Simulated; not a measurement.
# LaSe, PBE: a self-consistent calculation at fixed positions

Program: an electronic-structure code (development build), plane waves with its own PAW datasets. The cell is a known structure type with other elements put in, at an estimated volume. It was generated, and needn't be a real material.

## Input

Lengths are in Å, energies in eV and positions fractional. Keys for the starting density, mixing and convergence are left out.

```yaml
crystal:
  lattice:
    - [0.0, 3.063751, 3.063751]
    - [3.063751, 0.0, 3.063751]
    - [3.063751, 3.063751, 0.0]
  atoms:
    - { symbol: La, position: [0.0, 0.0, 0.0] }
    - { symbol: Se, position: [0.5, 0.5, 0.5] }
kpoints:
  mp_grid: { grid: [5, 5, 5], shift: [0.0, 0.0, 0.0] }
magnetization:
  spin_polarized: false
scf:
  occupations: { method: fermi_dirac, width: 0.0426 }
  lower_state_search: "off"
hamiltonian:
  pseudopotentials: { kind: paw }
  xc: pbe
basis:
  ecutwfc: 420
```

## Result

- Free energy: -11723.1722 eV per cell, -5861.5861 eV per atom (its zero depends on the PAW datasets)
- Energy extrapolated to zero smearing: -11723.1661 eV per cell
- Valence electrons: 27
- k-points at the start of the run: 10
- Spin: not polarised

Electrons near each atom are the smooth valence density's integral over a sphere (radii in Å: La 1.40, Se 1.40). The spheres may overlap, only waves up to 11 Å⁻¹ are summed, and the values aren't ionic charges.

| Atom | Electrons |
|---|---|
| La 1 | 8.17 |
| Se 2 | 15.14 |

Long-wave Fourier components of the smooth valence density, as its integral over the cell times exp(-iG·r), in electrons:

| h k l | d, Å | Re | Im |
|---|---|---|---|
| 0 0 1 | 3.538 | -6.92 | 0.00 |
| 0 1 0 | 3.538 | -6.92 | 0.00 |
| 1 0 0 | 3.538 | -6.92 | 0.00 |
| 1 1 1 | 3.538 | -6.92 | 0.00 |
| 0 1 1 | 3.064 | 15.2 | 0.00 |
| 1 0 1 | 3.064 | 15.2 | 0.00 |
| 1 1 0 | 3.064 | 15.2 | 0.00 |
| 1 2 1 | 2.166 | 10.3 | 0.00 |
| 2 1 1 | 2.166 | 10.3 | 0.00 |
| 0 1 -1 | 2.166 | 10.3 | 0.00 |
| 1 0 -1 | 2.166 | 10.3 | 0.00 |
| 1 1 2 | 2.166 | 10.3 | 0.00 |
| 1 -1 0 | 2.166 | 10.3 | 0.00 |
| 0 1 2 | 1.847 | -6.09 | 0.00 |

This state isn't known to be the ground state.
